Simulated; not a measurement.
# K4HgP2, PBE: a self-consistent calculation at fixed positions

Program: an electronic-structure code (development build), plane waves with its own PAW datasets. The cell is strained, with displaced atoms. It was generated, and needn't be a real material.

## Input

Lengths are in Å, energies in eV and positions fractional. Keys for the starting density, mixing and convergence are left out.

```yaml
crystal:
  lattice:
    - [2.856787, 4.924601, 0.043668]
    - [-2.837899, 4.913696, 0.04599]
    - [-0.009978, -3.197349, 8.71212]
  atoms:
    - { symbol: K, position: [0.387697, 0.365122, 0.160894] }
    - { symbol: K, position: [0.632749, 0.59537, 0.830712] }
    - { symbol: Hg, position: [0.018912, 0.987102, 0.005596] }
    - { symbol: P, position: [0.102286, 0.0941, 0.265554] }
    - { symbol: P, position: [0.901683, 0.924141, 0.720674] }
    - { symbol: K, position: [0.189545, 0.220708, 0.627755] }
    - { symbol: K, position: [0.791044, 0.790724, 0.380956] }
kpoints:
  mp_grid: { grid: [4, 4, 2], shift: [0.5, 0.5, 0.0] }
magnetization:
  spin_polarized: false
scf:
  occupations: { method: fermi_dirac }
  lower_state_search: "off"
hamiltonian:
  pseudopotentials: { kind: paw }
  xc: pbe
basis:
  ecutwfc: 420
```

## Result

- Free energy: -21478.4473 eV per cell, -3068.3496 eV per atom (its zero depends on the PAW datasets)
- Energy extrapolated to zero smearing: -21478.4470 eV per cell
- Valence electrons: 66
- k-points at the start of the run: 16
- Spin: not polarised

Electrons near each atom are the smooth valence density's integral over a sphere (radii in Å: K 1.40, Hg 1.40, P 1.39). The spheres may overlap, only waves up to 11 Å⁻¹ are summed, and the values aren't ionic charges.

| Atom | Electrons |
|---|---|
| K 1 | 7.84 |
| K 2 | 7.84 |
| Hg 3 | 18.78 |
| P 4 | 4.52 |
| P 5 | 4.36 |
| K 6 | 7.85 |
| K 7 | 7.86 |

Long-wave Fourier components of the smooth valence density, as its integral over the cell times exp(-iG·r), in electrons:

| h k l | d, Å | Re | Im |
|---|---|---|---|
| 0 0 1 | 8.741 | 14.1 | -0.15 |
| 1 0 0 | 4.859 | 16.8 | -1.13 |
| 0 1 0 | 4.845 | 15.5 | -0.38 |
| 1 1 -1 | 4.818 | 14.9 | -0.95 |
| 1 1 0 | 4.633 | 8.44 | -1.02 |
| 1 0 -1 | 4.607 | 10.6 | -2.86 |
| 0 1 -1 | 4.591 | 9.92 | 1.92 |
| 0 0 2 | 4.370 | 3.04 | -2.04 |
| 1 0 1 | 3.960 | 4.21 | -1.78 |
| 0 1 1 | 3.954 | 6.15 | -1.44 |
| 1 1 -2 | 3.900 | 6.13 | 1.46 |
| 1 1 1 | 3.621 | 31.1 | -0.04 |
| 1 0 -2 | 3.579 | 31.5 | -0.24 |
| 0 1 -2 | 3.571 | 31.4 | 3.82 |

This state isn't known to be the ground state.
